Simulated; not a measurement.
# InW, a composed functional: a self-consistent calculation at fixed positions

Program: an electronic-structure code (development build), plane waves with its own PAW datasets. The cell is a known structure type with other elements put in, at an estimated volume. It was generated, and needn't be a real material.

## Input

Lengths are in Å, energies in eV and positions fractional. Keys for the starting density, mixing and convergence are left out.

```yaml
crystal:
  lattice:
    - [3.50776156, 0.0, 0.0]
    - [0.0, 3.50776156, 0.0]
    - [0.0, 0.0, 3.50776156]
  atoms:
    - { symbol: In, position: [0.0, 0.0, 0.0] }
    - { symbol: W, position: [0.5, 0.5, 0.5] }
kpoints:
  mp_grid: { grid: [5, 5, 5], shift: [0.0, 0.0, 0.0] }
magnetization:
  spin_polarized: false
scf:
  occupations: { method: fermi_dirac }
  lower_state_search: "off"
hamiltonian:
  pseudopotentials: { kind: paw }
  xc: { exchange: slater, correlation: pbe }
basis:
  ecutwfc: 420
```

## Result

- Free energy: -15442.8396 eV per cell, -7721.4198 eV per atom (its zero depends on the PAW datasets)
- Energy extrapolated to zero smearing: -15442.7994 eV per cell
- Valence electrons: 27
- k-points at the start of the run: 10
- Spin: not polarised

Electrons near each atom are the smooth valence density's integral over a sphere (radii in Å: In 1.40, W 1.40). The spheres may overlap, only waves up to 11 Å⁻¹ are summed, and the values aren't ionic charges.

| Atom | Electrons |
|---|---|
| In 1 | 11.53 |
| W 2 | 11.98 |

Long-wave Fourier components of the smooth valence density, as its integral over the cell times exp(-iG·r), in electrons:

| h k l | d, Å | Re | Im |
|---|---|---|---|
| 0 0 1 | 3.508 | 0.04 | 0.00 |
| 0 1 0 | 3.508 | 0.04 | 0.00 |
| 1 0 0 | 3.508 | 0.04 | 0.00 |
| 0 1 1 | 2.480 | 11.8 | 0.00 |
| 0 1 -1 | 2.480 | 11.8 | 0.00 |
| 1 0 1 | 2.480 | 11.8 | 0.00 |
| 1 0 -1 | 2.480 | 11.8 | 0.00 |
| 1 1 0 | 2.480 | 11.8 | 0.00 |
| 1 -1 0 | 2.480 | 11.8 | 0.00 |
| 1 1 1 | 2.025 | 0.81 | 0.00 |
| 1 1 -1 | 2.025 | 0.81 | 0.00 |
| 1 -1 1 | 2.025 | 0.81 | 0.00 |
| 1 -1 -1 | 2.025 | 0.81 | 0.00 |
| 0 0 2 | 1.754 | 6.83 | 0.00 |

This state isn't known to be the ground state.
